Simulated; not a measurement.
# SnOYb3, PBE: a self-consistent calculation at fixed positions

Program: an electronic-structure code (development build), plane waves with its own PAW datasets. The cell is strained, with displaced atoms. It was generated, and needn't be a real material.

## Input

Lengths are in Å, energies in eV and positions fractional. Keys for the starting density, mixing and convergence are left out.

```yaml
crystal:
  lattice:
    - [4.85945, 0.003131, -0.052632]
    - [0.003131, 4.838737, -0.045381]
    - [-0.052632, -0.045381, 4.884176]
  atoms:
    - { symbol: Sn, position: [0.006949, 0.02091, 0.007997] }
    - { symbol: O, position: [0.509228, 0.529597, 0.480639] }
    - { symbol: Yb, position: [0.962386, 0.501038, 0.529122] }
    - { symbol: Yb, position: [0.520043, 0.020052, 0.5066] }
    - { symbol: Yb, position: [0.486455, 0.513823, 0.008033] }
kpoints:
  mp_grid: { grid: [4, 4, 4], shift: [0.0, 0.0, 0.0] }
magnetization:
  spin_polarized: false
scf:
  occupations: { method: fermi_dirac }
  lower_state_search: "off"
hamiltonian:
  pseudopotentials: { kind: paw }
  xc: pbe
basis:
  ecutwfc: 420
```

## Result

- Free energy: -47981.7021 eV per cell, -9596.3404 eV per atom (its zero depends on the PAW datasets)
- Energy extrapolated to zero smearing: -47981.6219 eV per cell
- Valence electrons: 92
- k-points at the start of the run: 36
- Spin: not polarised

Electrons near each atom are the smooth valence density's integral over a sphere (radii in Å: Sn 1.40, O 0.95, Yb 1.40). The spheres may overlap, only waves up to 11 Å⁻¹ are summed, and the values aren't ionic charges.

| Atom | Electrons |
|---|---|
| Sn 1 | 12.29 |
| O 2 | 5.68 |
| Yb 3 | 22.16 |
| Yb 4 | 22.11 |
| Yb 5 | 22.11 |

Long-wave Fourier components of the smooth valence density, as its integral over the cell times exp(-iG·r), in electrons:

| h k l | d, Å | Re | Im |
|---|---|---|---|
| 0 0 1 | 4.883 | -14.1 | 2.30 |
| 1 0 0 | 4.859 | -14.7 | 5.43 |
| 0 1 0 | 4.838 | -14.5 | -1.14 |
| 1 0 -1 | 3.482 | -2.16 | -12.0 |
| 0 1 -1 | 3.469 | -4.20 | 3.05 |
| 1 1 0 | 3.430 | -3.00 | -2.43 |
| 1 -1 0 | 3.427 | -3.57 | 0.17 |
| 1 0 1 | 3.407 | -4.03 | -5.05 |
| 0 1 1 | 3.405 | -3.81 | 0.09 |
| 1 1 -1 | 2.845 | 49.7 | 4.46 |
| 1 -1 -1 | 2.808 | 48.8 | 11.7 |
| 1 -1 1 | 2.802 | 50.6 | 1.42 |
| 1 1 1 | 2.770 | 49.4 | -5.77 |
| 0 0 2 | 2.441 | 52.3 | -7.48 |

This state isn't known to be the ground state.
